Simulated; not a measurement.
# S2FeNi, PBE with spin-orbit coupling: a self-consistent calculation at fixed positions

Program: an electronic-structure code (development build), plane waves with its own PAW datasets. The cell is a known structure type with other elements put in, at an estimated volume. It was generated, and needn't be a real material.

## Input

Lengths are in Å, energies in eV and positions fractional. Keys for the starting density, mixing and convergence are left out.

```yaml
crystal:
  lattice:
    - [1.70329636, 2.95019464, 0.0]
    - [-1.70329636, 2.95019464, 0.0]
    - [-1.70329636, 0.98339458, 6.13615789]
  atoms:
    - { symbol: S, position: [0.26, 0.48, 0.78] }
    - { symbol: Fe, position: [0.86, 0.28, 0.58], spin: 4, spin_axis: [-0.26434, 0.15261, 0.95228] }
    - { symbol: S, position: [0.13, 0.74, 0.39] }
    - { symbol: Ni, position: [0.0, 0.0, 0.0], spin: 2, spin_axis: [-0.26434, 0.15261, 0.95228] }
kpoints:
  mp_grid: { grid: [6, 6, 3], shift: [0.0, 0.0, 0.5] }
magnetization:
  noncollinear: true
  spin_orbit: true
scf:
  occupations: { method: fermi_dirac }
hamiltonian:
  pseudopotentials: { kind: paw_fr }
  xc: pbe
basis:
  ecutwfc: 420
```

## Result

- Free energy: -12125.1194 eV per cell, -3031.2798 eV per atom (its zero depends on the PAW datasets)
- Energy extrapolated to zero smearing: -12125.0707 eV per cell
- Valence electrons: 46
- k-points at the start of the run: 108
- Spin: spinor wavefunctions
- Total spin moment of the cell: about (-1.3, 0.8, 0.0) μB

Electrons near each atom are the smooth valence density's integral over a sphere (radii in Å: S 1.32, Fe 1.40, Ni 1.38). The spheres may overlap, only waves up to 11 Å⁻¹ are summed, and the values aren't ionic charges. The spin moments are the program's own, under a smooth weight round each atom that overlaps its neighbours', so an atom can show some of a neighbour's spin and they needn't add up to the total.

| Atom | Electrons | Spin moment (x, y, z), μB |
|---|---|---|
| S 1 | 5.63 | -0.02, 0.01, 0.00 |
| Fe 2 | 16.21 | -1.34, 0.78, 0.04 |
| S 3 | 5.52 | -0.03, 0.02, 0.00 |
| Ni 4 | 17.49 | 0.08, -0.05, 0.00 |

Long-wave Fourier components of the smooth valence density, as its integral over the cell times exp(-iG·r), in electrons:

| h k l | d, Å | Re | Im |
|---|---|---|---|
| 0 0 1 | 6.136 | 1.04 | 8.66 |
| 0 0 2 | 3.068 | 18.0 | -6.12 |
| 1 0 0 | 2.913 | 22.1 | 4.48 |
| 0 1 1 | 2.913 | 22.1 | 4.48 |
| 1 1 0 | 2.913 | 22.1 | -4.48 |
| 1 0 -1 | 2.809 | 8.69 | -8.83 |
| 0 1 0 | 2.809 | 8.69 | -8.84 |
| 1 1 1 | 2.809 | 8.69 | 8.83 |
| 1 1 -1 | 2.484 | 2.83 | 3.91 |
| 0 1 2 | 2.484 | 2.82 | -3.91 |
| 1 0 1 | 2.484 | 2.83 | -3.91 |
| 0 1 -1 | 2.302 | 7.51 | 9.21 |
| 1 0 -2 | 2.302 | 7.51 | 9.21 |
| 1 1 2 | 2.302 | 7.51 | -9.21 |

This state isn't known to be the ground state.
